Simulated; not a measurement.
# Ag8La8Sb16, a composed functional: a self-consistent calculation at fixed positions

Program: an electronic-structure code (development build), plane waves with its own PAW datasets. The cell is disordered. It was generated, and needn't be a real material.

## Input

Lengths are in Å, energies in eV and positions fractional. Keys for the starting density, mixing and convergence are left out.

```yaml
crystal:
  lattice:
    - [7.517898, -0.450161, 0.729776]
    - [-0.167466, 10.749214, -0.358214]
    - [-0.475091, -0.123074, 10.317127]
  atoms:
    - { symbol: Ag, position: [0.435318, 0.90053, 0.032489] }
    - { symbol: Ag, position: [0.672452, 0.050488, 0.184277] }
    - { symbol: Ag, position: [0.429325, 0.392342, 0.3353] }
    - { symbol: Ag, position: [0.041229, 0.111652, 0.188485] }
    - { symbol: Ag, position: [0.5544, 0.759119, 0.229603] }
    - { symbol: Ag, position: [0.494974, 0.082342, 0.432088] }
    - { symbol: Ag, position: [0.377734, 0.668654, 0.45578] }
    - { symbol: Ag, position: [0.088682, 0.463585, 0.289563] }
    - { symbol: La, position: [0.511075, 0.010726, 0.744267] }
    - { symbol: La, position: [0.444519, 0.308568, 0.625111] }
    - { symbol: La, position: [0.958692, 0.748933, 0.292149] }
    - { symbol: La, position: [0.835202, 0.630841, 0.818226] }
    - { symbol: La, position: [0.780062, 0.51474, 0.49718] }
    - { symbol: La, position: [0.873357, 0.009022, 0.493797] }
    - { symbol: La, position: [0.087563, 0.353804, 0.854292] }
    - { symbol: La, position: [0.301303, 0.706303, 0.813919] }
    - { symbol: Sb, position: [0.141461, 0.107243, 0.693671] }
    - { symbol: Sb, position: [0.528109, 0.2917, 0.054927] }
    - { symbol: Sb, position: [0.48432, 0.46652, 0.877818] }
    - { symbol: Sb, position: [0.066671, 0.762444, 0.583733] }
    - { symbol: Sb, position: [0.29514, 0.925656, 0.281759] }
    - { symbol: Sb, position: [0.658103, 0.772281, 0.605973] }
    - { symbol: Sb, position: [0.041405, 0.572808, 0.057026] }
    - { symbol: Sb, position: [0.09501, 0.282044, 0.471854] }
    - { symbol: Sb, position: [0.705448, 0.523899, 0.200381] }
    - { symbol: Sb, position: [0.828949, 0.85976, 0.018554] }
    - { symbol: Sb, position: [0.160765, 0.506549, 0.603993] }
    - { symbol: Sb, position: [0.856547, 0.109801, 0.937773] }
    - { symbol: Sb, position: [0.136677, 0.959209, 0.899838] }
    - { symbol: Sb, position: [0.877057, 0.319408, 0.118371] }
    - { symbol: Sb, position: [0.773962, 0.248838, 0.360638] }
    - { symbol: Sb, position: [0.371232, 0.526995, 0.121279] }
kpoints:
  mp_grid: { grid: [3, 2, 2], shift: [0.0, 0.5, 0.0] }
magnetization:
  spin_polarized: false
scf:
  occupations: { method: gaussian, width: 0.0417 }
  lower_state_search: "off"
hamiltonian:
  pseudopotentials: { kind: paw }
  xc: { exchange: { pbe: 0.33, b88: 0.67 }, correlation: vwn5 }
basis:
  ecutwfc: 420
```

## Result

- Free energy: -216812.4246 eV per cell, -6775.3883 eV per atom (its zero depends on the PAW datasets)
- Energy extrapolated to zero smearing: -216812.4141 eV per cell
- Valence electrons: 480
- k-points at the start of the run: 6
- Spin: not polarised

Electrons near each atom are the smooth valence density's integral over a sphere (radii in Å: Ag 1.40, La 1.40, Sb 1.40). The spheres may overlap, only waves up to 11 Å⁻¹ are summed, and the values aren't ionic charges.

| Atom | Electrons |
|---|---|
| Ag 1 | 18.17 |
| Ag 2 | 18.14 |
| Ag 3 | 18.19 |
| Ag 4 | 18.06 |
| Ag 5 | 18.15 |
| Ag 6 | 18.20 |
| Ag 7 | 18.09 |
| Ag 8 | 18.30 |
| La 9 | 8.31 |
| La 10 | 8.40 |
| La 11 | 8.38 |
| La 12 | 8.38 |
| La 13 | 8.42 |
| La 14 | 8.34 |
| La 15 | 8.40 |
| La 16 | 8.35 |
| Sb 17 | 13.43 |
| Sb 18 | 13.22 |
| Sb 19 | 13.48 |
| Sb 20 | 13.33 |
| Sb 21 | 13.23 |
| Sb 22 | 13.36 |
| Sb 23 | 13.48 |
| Sb 24 | 13.33 |
| Sb 25 | 13.47 |
| Sb 26 | 13.25 |
| Sb 27 | 13.41 |
| Sb 28 | 13.31 |
| Sb 29 | 13.38 |
| Sb 30 | 13.49 |
| Sb 31 | 13.39 |
| Sb 32 | 13.42 |

Long-wave Fourier components of the smooth valence density, as its integral over the cell times exp(-iG·r), in electrons:

| h k l | d, Å | Re | Im |
|---|---|---|---|
| 0 1 0 | 10.715 | -7.85 | -2.82 |
| 0 0 1 | 10.307 | 5.66 | -78.8 |
| 0 1 -1 | 7.583 | 36.9 | -10.6 |
| 1 0 0 | 7.535 | -9.83 | -11.0 |
| 0 1 1 | 7.282 | -0.55 | 12.9 |
| 1 -1 0 | 6.396 | -10.5 | 42.8 |
| 1 0 1 | 6.227 | 32.2 | 46.4 |
| 1 1 0 | 5.954 | 6.65 | 0.93 |
| 1 0 -1 | 5.948 | -22.2 | 3.83 |
| 1 -1 1 | 5.601 | 27.3 | 28.6 |
| 0 2 0 | 5.357 | 32.4 | 0.12 |
| 1 -1 -1 | 5.283 | -22.7 | -31.1 |
| 1 1 1 | 5.190 | 14.3 | -15.2 |
| 0 0 2 | 5.153 | 3.81 | -15.1 |

This state isn't known to be the ground state.
